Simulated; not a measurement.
# CH3F, PBE: a self-consistent calculation at fixed positions

Program: an electronic-structure code (development build), plane waves with its own PAW datasets. The system is an isolated atom, molecule or cluster in a periodic box.

## Input

Lengths are in Å, energies in eV and positions fractional. Keys for the starting density, mixing and convergence are left out.

```yaml
crystal:
  lattice:
    - [9.414714, 0.0, 0.0]
    - [0.0, 9.298236, 0.0]
    - [0.0, 0.0, 8.859601]
  atoms:
    - { symbol: C, position: [0.501398289, 0.487060401, 0.461665123] }
    - { symbol: H, position: [0.480006112, 0.599701746, 0.422558885] }
    - { symbol: H, position: [0.504074284, 0.486850401, 0.579883166] }
    - { symbol: H, position: [0.604654196, 0.452550795, 0.422766189] }
    - { symbol: F, position: [0.395345804, 0.400298254, 0.420116834] }
kpoints:
  mp_grid: { grid: [1, 1, 1], shift: [0.0, 0.0, 0.0] }
magnetization:
  spin_polarized: false
scf:
  occupations: { method: fermi_dirac }
  lower_state_search: "off"
hamiltonian:
  pseudopotentials: { kind: paw }
  xc: pbe
basis:
  ecutwfc: 420
```

## Result

- Free energy: -1106.8069 eV per cell, -221.3614 eV per atom (its zero depends on the PAW datasets)
- Energy extrapolated to zero smearing: -1106.8069 eV per cell
- Valence electrons: 14
- k-points at the start of the run: 1
- Spin: not polarised

Electrons near each atom are the smooth valence density's integral over a sphere (radii in Å: C 1.06, H 0.66, F 0.96). The spheres may overlap, only waves up to 11 Å⁻¹ are summed, and the values aren't ionic charges.

| Atom | Electrons |
|---|---|
| C 1 | 5.02 |
| H 2 | 0.85 |
| H 3 | 0.95 |
| H 4 | 0.90 |
| F 5 | 6.87 |

Long-wave Fourier components of the smooth valence density, as its integral over the cell times exp(-iG·r), in electrons:

| h k l | d, Å | Re | Im |
|---|---|---|---|
| 1 0 0 | 9.415 | -11.8 | -3.76 |
| 0 1 0 | 9.298 | -11.9 | -4.18 |
| 0 0 1 | 8.860 | -12.1 | -4.64 |
| 1 1 0 | 6.616 | 7.85 | 6.03 |
| 1 -1 0 | 6.616 | 12.3 | -0.31 |
| 1 0 1 | 6.452 | 8.41 | 6.88 |
| 1 0 -1 | 6.452 | 12.0 | -0.53 |
| 0 1 1 | 6.414 | 8.46 | 7.31 |
| 0 1 -1 | 6.414 | 12.1 | -0.19 |
| 1 1 1 | 5.301 | -4.14 | -7.07 |
| 1 1 -1 | 5.301 | -9.61 | -3.16 |
| 1 -1 1 | 5.301 | -10.6 | -3.76 |
| 1 -1 -1 | 5.301 | -10.6 | 4.34 |
| 2 0 0 | 4.707 | 6.54 | 5.43 |

This state isn't known to be the ground state.
